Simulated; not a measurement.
# F11Hf2CuCs, r2SCAN: a self-consistent calculation at fixed positions

Program: an electronic-structure code (development build), plane waves with its own PAW datasets. The cell is a known structure type with other elements put in, at an estimated volume. It was generated, and needn't be a real material.

## Input

Lengths are in Å, energies in eV and positions fractional. Keys for the starting density, mixing and convergence are left out.

```yaml
crystal:
  lattice:
    - [4.6930624, 3.48384554, 0.0]
    - [4.6930624, -3.48384554, 0.0]
    - [3.50845244, 0.0, -7.16163911]
  atoms:
    - { symbol: F, position: [0.26589, 0.26589, 0.89111] }
    - { symbol: F, position: [0.73411, 0.73411, 0.10889] }
    - { symbol: Hf, position: [0.50282, 0.50282, 0.7662] }
    - { symbol: Hf, position: [0.49718, 0.49718, 0.2338] }
    - { symbol: Cu, position: [0.0, 0.0, 0.5] }
    - { symbol: F, position: [0.5, 0.5, 0.5] }
    - { symbol: F, position: [0.22143, 0.80249, 0.69197] }
    - { symbol: F, position: [0.19751, 0.77857, 0.30803] }
    - { symbol: F, position: [0.77857, 0.19751, 0.30803] }
    - { symbol: F, position: [0.80249, 0.22143, 0.69197] }
    - { symbol: F, position: [0.33117, 0.66883, 0.0] }
    - { symbol: F, position: [0.66883, 0.33117, 0.0] }
    - { symbol: Cs, position: [0.0, 0.0, 0.0] }
    - { symbol: F, position: [0.25288, 0.25288, 0.35132] }
    - { symbol: F, position: [0.74712, 0.74712, 0.64868] }
kpoints:
  mp_grid: { grid: [4, 4, 3], shift: [0.0, 0.0, 0.5] }
magnetization:
  spin_polarized: false
scf:
  occupations: { method: fermi_dirac, width: 0.0145 }
  lower_state_search: "off"
hamiltonian:
  pseudopotentials: { kind: paw }
  xc: r2scan
basis:
  ecutwfc: 500
```

## Result

- Free energy: -52705.8973 eV per cell, -3513.7265 eV per atom (its zero depends on the PAW datasets)
- Energy extrapolated to zero smearing: -52705.8905 eV per cell
- Valence electrons: 157
- k-points at the start of the run: 17
- Spin: not polarised

Electrons near each atom are the smooth valence density's integral over a sphere (radii in Å: F 0.96, Hf 1.40, Cu 1.40, Cs 1.40). The spheres may overlap, only waves up to 11 Å⁻¹ are summed, and the values aren't ionic charges.

| Atom | Electrons |
|---|---|
| F 1 | 6.79 |
| F 2 | 6.79 |
| Hf 3 | 24.01 |
| Hf 4 | 24.01 |
| Cu 5 | 18.02 |
| F 6 | 6.78 |
| F 7 | 6.74 |
| F 8 | 6.74 |
| F 9 | 6.74 |
| F 10 | 6.74 |
| F 11 | 6.80 |
| F 12 | 6.80 |
| Cs 13 | 6.98 |
| F 14 | 6.74 |
| F 15 | 6.74 |

Long-wave Fourier components of the smooth valence density, as its integral over the cell times exp(-iG·r), in electrons:

| h k l | d, Å | Re | Im |
|---|---|---|---|
| 0 0 1 | 7.162 | -6.22 | 0.00 |
| 0 1 0 | 5.370 | -28.7 | 0.00 |
| 1 0 0 | 5.370 | -28.7 | 0.00 |
| 0 1 1 | 5.026 | -20.8 | 0.00 |
| 1 0 1 | 5.026 | -20.8 | 0.00 |
| 1 1 1 | 4.630 | -7.59 | 0.00 |
| 1 1 0 | 4.215 | 80.5 | 0.00 |
| 0 1 -1 | 3.814 | -15.6 | 0.00 |
| 1 0 -1 | 3.814 | -15.6 | 0.00 |
| 1 1 2 | 3.628 | -21.2 | 0.00 |
| 0 0 2 | 3.581 | -18.8 | 0.00 |
| 1 -1 0 | 3.484 | 59.3 | 0.00 |
| 0 1 2 | 3.460 | 61.7 | 0.00 |
| 1 0 2 | 3.460 | 61.7 | 0.00 |

This state isn't known to be the ground state.
